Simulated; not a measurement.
# Br6Ti2, r2SCAN: a self-consistent calculation at fixed positions

Program: an electronic-structure code (development build), plane waves with its own PAW datasets. The cell is disordered. It was generated, and needn't be a real material.

## Input

Lengths are in Å, energies in eV and positions fractional. Keys for the starting density, mixing and convergence are left out.

```yaml
crystal:
  lattice:
    - [6.391155, 0.431587, 1.792003]
    - [-0.684737, 6.34008, -0.0828]
    - [-0.364178, -0.690498, 5.367929]
  atoms:
    - { symbol: Br, position: [0.78351, 0.468329, 0.403599] }
    - { symbol: Br, position: [0.339587, 0.582497, 0.410137] }
    - { symbol: Br, position: [0.861674, 0.895657, 0.625444] }
    - { symbol: Br, position: [0.040378, 0.316301, 0.710784] }
    - { symbol: Ti, position: [0.610412, 0.029054, 0.186252] }
    - { symbol: Ti, position: [0.124284, 0.894435, 0.062022] }
    - { symbol: Br, position: [0.444524, 0.209952, 0.753012] }
    - { symbol: Br, position: [0.679815, 0.56089, 0.944047] }
kpoints:
  mp_grid: { grid: [3, 3, 4], shift: [0.5, 0.5, 0.0] }
magnetization:
  spin_polarized: false
scf:
  occupations: { method: fermi_dirac }
  lower_state_search: "off"
hamiltonian:
  pseudopotentials: { kind: paw }
  xc: r2scan
basis:
  ecutwfc: 500
```

## Result

- Free energy: -21762.0326 eV per cell, -2720.2541 eV per atom (its zero depends on the PAW datasets)
- Energy extrapolated to zero smearing: -21761.8316 eV per cell
- Valence electrons: 66
- k-points at the start of the run: 19
- Spin: not polarised

Electrons near each atom are the smooth valence density's integral over a sphere (radii in Å: Br 1.40, Ti 1.40). The spheres may overlap, only waves up to 11 Å⁻¹ are summed, and the values aren't ionic charges.

| Atom | Electrons |
|---|---|
| Br 1 | 6.02 |
| Br 2 | 5.98 |
| Br 3 | 6.05 |
| Br 4 | 6.00 |
| Ti 5 | 10.20 |
| Ti 6 | 10.18 |
| Br 7 | 6.02 |
| Br 8 | 6.02 |

Long-wave Fourier components of the smooth valence density, as its integral over the cell times exp(-iG·r), in electrons:

| h k l | d, Å | Re | Im |
|---|---|---|---|
| 1 0 0 | 6.524 | -1.06 | 6.31 |
| 0 1 0 | 6.321 | 5.82 | 0.99 |
| 0 0 1 | 5.279 | 3.92 | -2.54 |
| 1 -1 0 | 4.579 | -0.65 | -6.24 |
| 1 0 1 | 4.548 | 1.40 | 3.99 |
| 1 1 0 | 4.502 | 2.17 | 3.52 |
| 0 1 -1 | 4.330 | 3.71 | 9.31 |
| 1 -1 1 | 3.924 | 0.77 | 0.10 |
| 0 1 1 | 3.821 | 16.6 | -1.89 |
| 1 0 -1 | 3.768 | -2.36 | -7.63 |
| 1 1 1 | 3.497 | 5.58 | -6.30 |
| 1 1 -1 | 3.358 | 0.50 | 1.85 |
| 2 0 0 | 3.262 | -0.15 | -9.25 |
| 0 2 0 | 3.160 | 11.6 | 4.81 |

This state isn't known to be the ground state.
